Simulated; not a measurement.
# Hg2W, PBE with spin-orbit coupling: a self-consistent calculation at fixed positions

Program: an electronic-structure code (development build), plane waves with its own PAW datasets. The cell is a known structure type with other elements put in, then strained and with its atoms displaced. It was generated, and needn't be a real material.

## Input

Lengths are in Å, energies in eV and positions fractional. Keys for the starting density, mixing and convergence are left out.

```yaml
crystal:
  lattice:
    - [2.448015, 3.976466, -0.052386]
    - [-2.243502, 3.85839, -0.01776]
    - [-0.024882, -0.029102, 3.363698]
  atoms:
    - { symbol: Hg, position: [0.345956, 0.309503, 0.498706] }
    - { symbol: Hg, position: [0.667991, 0.653691, 0.487836] }
    - { symbol: W, position: [0.001252, 0.014643, 0.002331], spin: 1, spin_axis: [-0.0074, -0.00865, 0.99994] }
kpoints:
  mp_grid: { grid: [5, 5, 5], shift: [0.0, 0.5, 0.0] }
magnetization:
  noncollinear: true
  spin_orbit: true
scf:
  occupations: { method: gaussian, width: 0.0641 }
hamiltonian:
  pseudopotentials: { kind: paw_fr }
  xc: pbe
basis:
  ecutwfc: 420
```

## Result

- Free energy: -38113.8196 eV per cell, -12704.6065 eV per atom (its zero depends on the PAW datasets)
- Energy extrapolated to zero smearing: -38113.8175 eV per cell
- Valence electrons: 54
- k-points at the start of the run: 125
- Spin: spinor wavefunctions
- Total spin moment of the cell: about (0.0, 0.0, 0.0) μB

Electrons near each atom are the smooth valence density's integral over a sphere (radii in Å: Hg 1.40, W 1.40). The spheres may overlap, only waves up to 11 Å⁻¹ are summed, and the values aren't ionic charges. The spin moments are the program's own, under a smooth weight round each atom that overlaps its neighbours', so an atom can show some of a neighbour's spin and they needn't add up to the total.

| Atom | Electrons | Spin moment (x, y, z), μB |
|---|---|---|
| Hg 1 | 18.79 | 0.00, 0.00, 0.00 |
| Hg 2 | 18.79 | 0.00, 0.00, 0.00 |
| W 3 | 11.95 | -0.01, -0.01, 0.00 |

Long-wave Fourier components of the smooth valence density, as its integral over the cell times exp(-iG·r), in electrons:

| h k l | d, Å | Re | Im |
|---|---|---|---|
| 1 0 0 | 4.114 | -6.59 | 0.64 |
| 0 1 0 | 3.933 | -4.67 | -2.50 |
| 1 1 0 | 3.913 | -5.59 | -2.01 |
| 0 0 1 | 3.363 | -19.0 | -1.28 |
| 1 0 -1 | 2.631 | 17.1 | -0.90 |
| 1 0 1 | 2.577 | 18.0 | -0.15 |
| 1 1 -1 | 2.572 | 17.2 | -0.18 |
| 0 1 1 | 2.560 | 16.4 | 1.03 |
| 0 1 -1 | 2.552 | 15.2 | 0.21 |
| 1 1 1 | 2.529 | 15.5 | 0.45 |
| 1 -1 0 | 2.343 | 24.2 | -2.62 |
| 2 1 0 | 2.330 | 24.3 | -0.02 |
| 1 2 0 | 2.232 | 22.5 | 2.46 |
| 2 0 0 | 2.057 | -2.80 | 0.55 |

This state isn't known to be the ground state.
